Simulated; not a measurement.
# CaC2, PBE: a self-consistent calculation at fixed positions

Program: an electronic-structure code (development build), plane waves with its own PAW datasets. The cell is a known structure type with other elements put in, at an estimated volume. It was generated, and needn't be a real material.

## Input

Lengths are in Å, energies in eV and positions fractional. Keys for the starting density, mixing and convergence are left out.

```yaml
crystal:
  lattice:
    - [3.476259, 0.0, 0.0]
    - [-1.738129, 3.010531, 0.0]
    - [0.0, 0.0, 4.695207]
  atoms:
    - { symbol: Ca, position: [0.0, 0.0, 0.0] }
    - { symbol: C, position: [0.3333, 0.6667, 0.4] }
    - { symbol: C, position: [0.6667, 0.3333, 0.6] }
kpoints:
  mp_grid: { grid: [6, 6, 4], shift: [0.0, 0.0, 0.5] }
magnetization:
  spin_polarized: false
scf:
  occupations: { method: fermi_dirac }
  lower_state_search: "off"
hamiltonian:
  pseudopotentials: { kind: paw }
  xc: pbe
basis:
  ecutwfc: 420
```

## Result

- Free energy: -2313.6199 eV per cell, -771.2066 eV per atom (its zero depends on the PAW datasets)
- Energy extrapolated to zero smearing: -2313.6187 eV per cell
- Valence electrons: 18
- k-points at the start of the run: 42
- Spin: not polarised

Electrons near each atom are the smooth valence density's integral over a sphere (radii in Å: Ca 1.40, C 1.06). The spheres may overlap, only waves up to 11 Å⁻¹ are summed, and the values aren't ionic charges.

| Atom | Electrons |
|---|---|
| Ca 1 | 8.43 |
| C 2 | 3.19 |
| C 3 | 3.19 |

Long-wave Fourier components of the smooth valence density, as its integral over the cell times exp(-iG·r), in electrons:

| h k l | d, Å | Re | Im |
|---|---|---|---|
| 0 0 1 | 4.695 | 2.31 | 0.00 |
| 1 0 0 | 3.010 | 3.32 | 0.00 |
| 0 1 0 | 3.010 | 3.32 | 0.00 |
| 1 -1 0 | 3.010 | 3.32 | 0.00 |
| 1 0 1 | 2.534 | 4.28 | 0.00 |
| 1 0 -1 | 2.534 | 8.12 | 0.00 |
| 0 1 1 | 2.534 | 8.12 | 0.00 |
| 0 1 -1 | 2.534 | 4.28 | 0.00 |
| 1 -1 1 | 2.534 | 8.12 | 0.00 |
| 1 -1 -1 | 2.534 | 4.28 | 0.00 |
| 0 0 2 | 2.348 | 5.09 | 0.00 |
| 0 1 2 | 1.851 | 1.75 | 0.00 |
| 0 1 -2 | 1.851 | 4.36 | 0.00 |
| 1 0 2 | 1.851 | 4.36 | 0.00 |

This state isn't known to be the ground state.
